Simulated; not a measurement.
# O3PbTi, a composed functional: a self-consistent calculation at fixed positions

Program: an electronic-structure code (development build), plane waves with its own PAW datasets. The cell is strained, with displaced atoms. It was generated, and needn't be a real material.

## Input

Lengths are in Å, energies in eV and positions fractional. Keys for the starting density, mixing and convergence are left out.

```yaml
crystal:
  lattice:
    - [3.83331159, 0.01628815, 0.01560788]
    - [0.01628815, 3.80754412, -0.01547223]
    - [0.01653102, -0.01638735, 4.06773804]
  atoms:
    - { symbol: O, position: [0.50814448, 0.01361068, 0.6295583], spin: 0.0 }
    - { symbol: O, position: [0.98321231, 0.51057967, 0.61502727], spin: 0.0 }
    - { symbol: O, position: [0.5043413, 0.50025737, 0.14247999], spin: 0.0 }
    - { symbol: Pb, position: [0.00194196, 0.99268997, 0.00555803], spin: 0.0 }
    - { symbol: Ti, position: [0.48704135, 0.48413629, 0.52953028], spin: 1.0 }
kpoints:
  mp_grid: { grid: [3, 3, 3], shift: [0, 0, 0] }
magnetization:
  spin_polarized: true
scf:
  occupations: { method: methfessel_paxton, width: 0.0824 }
hamiltonian:
  pseudopotentials: { kind: paw }
  xc: { preset: r2scan0, exx: 0.2 }
basis:
  ecutwfc: 500
```

## Result

The hybrid ran on the mesh above. Its free energy and density were then corrected to a 5×5×5 mesh, by adding the change that an r2SCAN run showed between the two meshes.

- Free energy: -16130.9233 eV per cell, -3226.1847 eV per atom (its zero depends on the PAW datasets)
- Valence electrons: 44
- k-points at the start of the run: 14
- Spin: collinear, with every site's spin moment under 0.01 μB

Electrons near each atom are the smooth valence density's integral over a sphere (radii in Å: O 0.95, Pb 1.40, Ti 1.40). The spheres may overlap, only waves up to 11 Å⁻¹ are summed, and the values aren't ionic charges.

| Atom | Electrons |
|---|---|
| O 1 | 5.83 |
| O 2 | 5.81 |
| O 3 | 5.95 |
| Pb 4 | 11.87 |
| Ti 5 | 13.00 |

Long-wave Fourier components of the smooth valence density, as the integral over the cell of the density times exp(-iG·r), in electrons:

| h k l | d, Å | Re | Im |
|---|---|---|---|
| 0 0 1 | 4.067 | -3.31 | 4.39 |
| 1 0 0 | 3.833 | -4.31 | 0.15 |
| 0 1 0 | 3.807 | -4.30 | -0.53 |
| 1 0 1 | 2.801 | 10.4 | 1.59 |
| 0 1 -1 | 2.791 | 10.9 | -1.12 |
| 1 0 -1 | 2.778 | 10.8 | -1.52 |
| 0 1 1 | 2.768 | 11.3 | 3.13 |
| 1 1 0 | 2.713 | 8.95 | 1.71 |
| 1 -1 0 | 2.690 | 9.00 | -1.50 |
| 1 1 -1 | 2.257 | 7.80 | 5.89 |
| 1 1 1 | 2.257 | 6.73 | -8.11 |
| 1 -1 1 | 2.256 | 7.60 | -6.68 |
| 1 -1 -1 | 2.232 | 6.59 | 7.16 |
| 0 0 2 | 2.034 | 8.39 | -11.5 |

This state isn't known to be the ground state. A hybrid can settle in a wrong state on a partly filled d or f shell, so these values are doubtful.
